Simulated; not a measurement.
# Co2Al9, PBE: a self-consistent calculation at fixed positions

Program: an electronic-structure code (development build), plane waves with its own PAW datasets. The cell is a crystal's, with a point defect. It was generated, and needn't be a real material.

## Input

Lengths are in Å, energies in eV and positions fractional. Keys for the starting density, mixing and convergence are left out.

```yaml
crystal:
  lattice:
    - [8.066152, -0.00603, 0.004525]
    - [-4.038299, 7.007558, -0.008184]
    - [0.002243, -0.003389, 4.004071]
  atoms:
    - { symbol: Co, position: [0.330011, 0.672038, 0.013418] }
    - { symbol: Co, position: [0.662891, 0.335804, 0.008172] }
    - { symbol: Al, position: [0.485783, 0.99779, 0.994661] }
    - { symbol: Al, position: [0.504525, 0.497715, 0.989926] }
    - { symbol: Al, position: [0.985208, 0.48786, 0.000848] }
    - { symbol: Al, position: [0.208799, 0.423413, 0.515601] }
    - { symbol: Al, position: [0.791779, 0.211482, 0.492168] }
    - { symbol: Al, position: [0.567569, 0.792826, 0.493651] }
    - { symbol: Al, position: [0.790425, 0.586861, 0.511445] }
    - { symbol: Al, position: [0.213835, 0.785908, 0.5037] }
    - { symbol: Al, position: [0.423568, 0.212162, 0.49778] }
kpoints:
  mp_grid: { grid: [3, 3, 5], shift: [0.0, 0.0, 0.5] }
magnetization:
  spin_polarized: false
scf:
  occupations: { method: fermi_dirac }
  lower_state_search: "off"
hamiltonian:
  pseudopotentials: { kind: paw }
  xc: pbe
basis:
  ecutwfc: 420
```

## Result

- Free energy: -15091.3827 eV per cell, -1371.9439 eV per atom (its zero depends on the PAW datasets)
- Energy extrapolated to zero smearing: -15091.2786 eV per cell
- Valence electrons: 61
- k-points at the start of the run: 23
- Spin: not polarised

Electrons near each atom are the smooth valence density's integral over a sphere (radii in Å: Co 1.39, Al 1.40). The spheres may overlap, only waves up to 11 Å⁻¹ are summed, and the values aren't ionic charges.

| Atom | Electrons |
|---|---|
| Co 1 | 17.03 |
| Co 2 | 17.09 |
| Al 3 | 2.26 |
| Al 4 | 2.24 |
| Al 5 | 2.25 |
| Al 6 | 1.97 |
| Al 7 | 1.97 |
| Al 8 | 2.00 |
| Al 9 | 1.96 |
| Al 10 | 2.04 |
| Al 11 | 2.00 |

Long-wave Fourier components of the smooth valence density, as its integral over the cell times exp(-iG·r), in electrons:

| h k l | d, Å | Re | Im |
|---|---|---|---|
| 0 1 0 | 7.005 | -19.7 | 0.34 |
| 1 -1 0 | 6.995 | -20.4 | -0.89 |
| 1 0 0 | 6.986 | -20.1 | -0.41 |
| 1 -2 0 | 4.044 | 26.7 | 2.10 |
| 1 1 0 | 4.039 | 26.8 | -0.42 |
| 2 -1 0 | 4.033 | 26.9 | 2.21 |
| 0 0 1 | 4.004 | 25.1 | -1.72 |
| 0 2 0 | 3.502 | -13.5 | 0.89 |
| 2 -2 0 | 3.497 | -12.6 | -1.45 |
| 2 0 0 | 3.493 | -12.8 | -0.23 |
| 0 1 -1 | 3.479 | -13.9 | -0.54 |
| 1 -1 1 | 3.478 | -13.4 | 0.17 |
| 1 0 1 | 3.474 | -14.0 | 0.72 |
| 1 0 -1 | 3.474 | -13.4 | -1.09 |

This state isn't known to be the ground state.
